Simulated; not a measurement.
# Pt3As8, r2SCAN: a self-consistent calculation at fixed positions

Program: an electronic-structure code (development build), plane waves with its own PAW datasets. The cell is a crystal's, with a point defect. It was generated, and needn't be a real material.

## Input

Lengths are in Å, energies in eV and positions fractional. Keys for the starting density, mixing and convergence are left out.

```yaml
crystal:
  lattice:
    - [5.840165, 0.001455, -0.000684]
    - [0.001455, 5.840837, 0.000591]
    - [-0.000684, 0.000591, 5.84082]
  atoms:
    - { symbol: Pt, position: [0.475541, 0.985877, 0.49001] }
    - { symbol: Pt, position: [0.498399, 0.532166, 0.00212] }
    - { symbol: Pt, position: [0.042229, 0.456612, 0.494189] }
    - { symbol: As, position: [0.388236, 0.365245, 0.384995] }
    - { symbol: As, position: [0.131167, 0.592694, 0.895776] }
    - { symbol: As, position: [0.883025, 0.101606, 0.612941] }
    - { symbol: As, position: [0.591791, 0.856115, 0.117197] }
    - { symbol: As, position: [0.587793, 0.651262, 0.613858] }
    - { symbol: As, position: [0.877901, 0.409905, 0.160152] }
    - { symbol: As, position: [0.133215, 0.883007, 0.416365] }
    - { symbol: As, position: [0.379507, 0.094875, 0.931413] }
kpoints:
  mp_grid: { grid: [3, 3, 3], shift: [0.5, 0.5, 0.5] }
magnetization:
  spin_polarized: false
scf:
  occupations: { method: fermi_dirac, width: 0.011 }
  lower_state_search: "off"
hamiltonian:
  pseudopotentials: { kind: paw }
  xc: r2scan
basis:
  ecutwfc: 500
```

## Result

- Free energy: -76523.0575 eV per cell, -6956.6416 eV per atom (its zero depends on the PAW datasets)
- Energy extrapolated to zero smearing: -76523.0553 eV per cell
- Valence electrons: 174
- k-points at the start of the run: 14
- Spin: not polarised

Electrons near each atom are the smooth valence density's integral over a sphere (radii in Å: Pt 1.40, As 1.40). The spheres may overlap, only waves up to 11 Å⁻¹ are summed, and the values aren't ionic charges.

| Atom | Electrons |
|---|---|
| Pt 1 | 17.82 |
| Pt 2 | 17.76 |
| Pt 3 | 17.64 |
| As 4 | 14.76 |
| As 5 | 14.37 |
| As 6 | 14.32 |
| As 7 | 15.04 |
| As 8 | 14.59 |
| As 9 | 14.48 |
| As 10 | 14.67 |
| As 11 | 14.23 |

Long-wave Fourier components of the smooth valence density, as its integral over the cell times exp(-iG·r), in electrons:

| h k l | d, Å | Re | Im |
|---|---|---|---|
| 0 1 0 | 5.841 | -13.8 | 5.30 |
| 0 0 1 | 5.841 | -17.4 | -6.29 |
| 1 0 0 | 5.840 | -20.7 | -11.6 |
| 1 1 0 | 4.131 | -16.3 | -11.5 |
| 0 1 1 | 4.130 | -20.1 | 9.56 |
| 1 0 -1 | 4.130 | -17.6 | 0.62 |
| 0 1 -1 | 4.130 | -12.4 | 1.82 |
| 1 0 1 | 4.129 | -15.6 | 5.46 |
| 1 -1 0 | 4.129 | -13.7 | 12.3 |
| 1 1 -1 | 3.373 | 1.38 | -6.87 |
| 1 1 1 | 3.373 | -6.84 | 6.01 |
| 1 -1 -1 | 3.372 | 7.55 | -8.30 |
| 1 -1 1 | 3.371 | -7.55 | -0.15 |
| 0 2 0 | 2.920 | 38.1 | 4.32 |

This state isn't known to be the ground state.
